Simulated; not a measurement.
# ScC, a composed functional: a self-consistent calculation at fixed positions

Program: an electronic-structure code (development build), plane waves with its own PAW datasets. The cell is a known structure type with other elements put in, at an estimated volume. It was generated, and needn't be a real material.

## Input

Lengths are in Å, energies in eV and positions fractional. Keys for the starting density, mixing and convergence are left out.

```yaml
crystal:
  lattice:
    - [0.0, 2.421714, 2.421714]
    - [2.421714, 0.0, 2.421714]
    - [2.421714, 2.421714, 0.0]
  atoms:
    - { symbol: Sc, position: [0.0, 0.0, 0.0] }
    - { symbol: C, position: [0.5, 0.5, 0.5] }
kpoints:
  mp_grid: { grid: [6, 6, 6], shift: [0.0, 0.0, 0.0] }
magnetization:
  spin_polarized: false
scf:
  occupations: { method: fermi_dirac }
  lower_state_search: "off"
hamiltonian:
  pseudopotentials: { kind: paw }
  xc: { exchange: { pbe: 0.3, rpw86: 0.7 }, correlation: vwn5 }
basis:
  ecutwfc: 420
```

## Result

- Free energy: -2431.1477 eV per cell, -1215.5738 eV per atom (its zero depends on the PAW datasets)
- Energy extrapolated to zero smearing: -2431.1245 eV per cell
- Valence electrons: 15
- k-points at the start of the run: 16
- Spin: not polarised

Electrons near each atom are the smooth valence density's integral over a sphere (radii in Å: Sc 1.40, C 1.06). The spheres may overlap, only waves up to 11 Å⁻¹ are summed, and the values aren't ionic charges.

| Atom | Electrons |
|---|---|
| Sc 1 | 9.65 |
| C 2 | 3.63 |

Long-wave Fourier components of the smooth valence density, as its integral over the cell times exp(-iG·r), in electrons:

| h k l | d, Å | Re | Im |
|---|---|---|---|
| 0 0 1 | 2.796 | 3.71 | 0.00 |
| 0 1 0 | 2.796 | 3.71 | 0.00 |
| 1 0 0 | 2.796 | 3.71 | 0.00 |
| 1 1 1 | 2.796 | 3.71 | 0.00 |
| 0 1 1 | 2.422 | 7.01 | 0.00 |
| 1 0 1 | 2.422 | 7.01 | 0.00 |
| 1 1 0 | 2.422 | 7.01 | 0.00 |
| 1 2 1 | 1.712 | 3.91 | 0.00 |
| 2 1 1 | 1.712 | 3.91 | 0.00 |
| 0 1 -1 | 1.712 | 3.91 | 0.00 |
| 1 0 -1 | 1.712 | 3.91 | 0.00 |
| 1 1 2 | 1.712 | 3.91 | 0.00 |
| 1 -1 0 | 1.712 | 3.91 | 0.00 |
| 0 1 2 | 1.460 | 1.89 | 0.00 |

This state isn't known to be the ground state.
